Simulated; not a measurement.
# ScO2Cu, PBE: a self-consistent calculation at fixed positions

Program: an electronic-structure code (development build), plane waves with its own PAW datasets. The cell is strained, with displaced atoms. It was generated, and needn't be a real material.

## Input

Lengths are in Å, energies in eV and positions fractional. Keys for the starting density, mixing and convergence are left out.

```yaml
crystal:
  lattice:
    - [1.616547, 2.767154, 0.029325]
    - [-1.668816, 2.797331, -0.031135]
    - [-1.544287, 0.940648, 5.678371]
  atoms:
    - { symbol: Sc, position: [0.431324, 0.998064, 0.497286] }
    - { symbol: O, position: [0.144241, 0.785877, 0.333429] }
    - { symbol: O, position: [0.972296, 0.170779, 0.721626] }
    - { symbol: Cu, position: [0.956212, 0.905938, 0.043466], spin: 1, spin_axis: [1.0, 0.0, 0.0] }
kpoints:
  mp_grid: { grid: [6, 7, 3], shift: [0.5, 0.0, 0.5] }
magnetization:
  noncollinear: true
  spin_orbit: false
  spin_spiral: { q: [0.0, 0.0, 0.5] }
scf:
  occupations: { method: fermi_dirac }
hamiltonian:
  pseudopotentials: { kind: paw }
  xc: pbe
basis:
  ecutwfc: 420
```

## Result

- Free energy: -9899.0673 eV per cell, -2474.7668 eV per atom (its zero depends on the PAW datasets)
- Energy extrapolated to zero smearing: -9899.0673 eV per cell
- Valence electrons: 42
- k-points at the start of the run: 63
- Spin: spinor wavefunctions, with every site's spin moment under 0.01 μB

Electrons near each atom are the smooth valence density's integral over a sphere (radii in Å: Sc 1.40, O 0.95, Cu 1.40). The spheres may overlap, only waves up to 11 Å⁻¹ are summed, and the values aren't ionic charges.

| Atom | Electrons |
|---|---|
| Sc 1 | 10.34 |
| O 2 | 5.88 |
| O 3 | 5.68 |
| Cu 4 | 19.15 |

Long-wave Fourier components of the smooth valence density, as its integral over the cell times exp(-iG·r), in electrons:

| h k l | d, Å | Re | Im |
|---|---|---|---|
| 0 0 1 | 5.706 | 3.95 | -4.12 |
| 0 0 2 | 2.853 | 12.0 | -4.98 |
| 0 1 1 | 2.797 | 13.9 | 3.95 |
| 1 0 0 | 2.782 | 15.0 | -1.37 |
| 1 1 0 | 2.746 | 10.2 | 6.55 |
| 0 1 0 | 2.731 | 20.3 | 8.22 |
| 1 1 1 | 2.646 | 18.7 | 9.09 |
| 1 0 -1 | 2.641 | 18.3 | 9.10 |
| 1 0 1 | 2.381 | 12.5 | 5.24 |
| 0 1 2 | 2.338 | 11.4 | 2.10 |
| 1 1 -1 | 2.333 | 3.59 | 14.0 |
| 0 1 -1 | 2.226 | -3.44 | 7.32 |
| 1 1 2 | 2.159 | 1.85 | 5.40 |
| 1 0 -2 | 2.137 | -2.52 | 7.26 |

This state isn't known to be the ground state.
